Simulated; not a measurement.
# Cr2Sb4, a composed functional: a self-consistent calculation at fixed positions

Program: an electronic-structure code (development build), plane waves with its own PAW datasets. The cell matches entry 9012573 of the Crystallography Open Database, at 0.988 times its volume per atom.

## Input

Lengths are in Å, energies in eV and positions fractional. Keys for the starting density, mixing and convergence are left out.

```yaml
crystal:
  lattice:
    - [6.00311, 0.0, 0.0]
    - [0.0, 6.845985, 0.0]
    - [0.0, 0.0, 3.258262]
  atoms:
    - { symbol: Cr, position: [0.0, 0.0, 0.0] }
    - { symbol: Cr, position: [0.5, 0.5, 0.5] }
    - { symbol: Sb, position: [0.1764, 0.3638, 0.0] }
    - { symbol: Sb, position: [0.8236, 0.6362, 0.0] }
    - { symbol: Sb, position: [0.6764, 0.1362, 0.5] }
    - { symbol: Sb, position: [0.3236, 0.8638, 0.5] }
kpoints:
  mp_grid: { grid: [2, 2, 4], shift: [0, 0, 0] }
magnetization:
  spin_polarized: false
scf:
  occupations: { method: fermi_dirac, width: 0.0203 }
hamiltonian:
  pseudopotentials: { kind: paw }
  xc: { exchange: pbesol, correlation: pbesol, exx: { coeff: 0.44 } }
basis:
  ecutwfc: 420
```

## Result

The hybrid ran on the mesh above. Its free energy and density were then corrected to a 3×3×6 mesh, by adding the change that a PBEsol run showed between the two meshes.

- Free energy: -32528.2036 eV per cell, -5421.3673 eV per atom (its zero depends on the PAW datasets)
- Valence electrons: 88
- k-points at the start of the run: 12
- Spin: not polarised

Electrons near each atom are the smooth valence density's integral over a sphere (radii in Å: Cr 1.40, Sb 1.40). The spheres may overlap, only waves up to 11 Å⁻¹ are summed, and the values aren't ionic charges.

| Atom | Electrons |
|---|---|
| Cr 1 | 13.29 |
| Cr 2 | 13.29 |
| Sb 3 | 13.16 |
| Sb 4 | 13.16 |
| Sb 5 | 13.16 |
| Sb 6 | 13.16 |

Long-wave Fourier components of the smooth valence density, as its integral over the cell times exp(-iG·r), in electrons:

| h k l | d, Å | Re | Im |
|---|---|---|---|
| 1 1 0 | 4.514 | 9.52 | 0.00 |
| 1 -1 0 | 4.514 | 9.52 | 0.00 |
| 0 2 0 | 3.423 | 14.7 | 0.00 |
| 2 0 0 | 3.002 | -2.85 | 0.00 |
| 1 2 0 | 2.974 | 31.1 | 0.00 |
| 1 -2 0 | 2.974 | -31.1 | 0.00 |
| 0 1 1 | 2.942 | -4.30 | 0.00 |
| 0 1 -1 | 2.942 | -4.30 | 0.00 |
| 1 0 1 | 2.864 | 33.4 | 0.00 |
| 1 0 -1 | 2.864 | 33.4 | 0.00 |
| 2 1 0 | 2.749 | -19.8 | 0.00 |
| 2 -1 0 | 2.749 | 19.8 | 0.00 |
| 1 1 1 | 2.642 | -21.4 | 0.00 |
| 1 1 -1 | 2.642 | -21.4 | 0.00 |

This state isn't known to be the ground state.
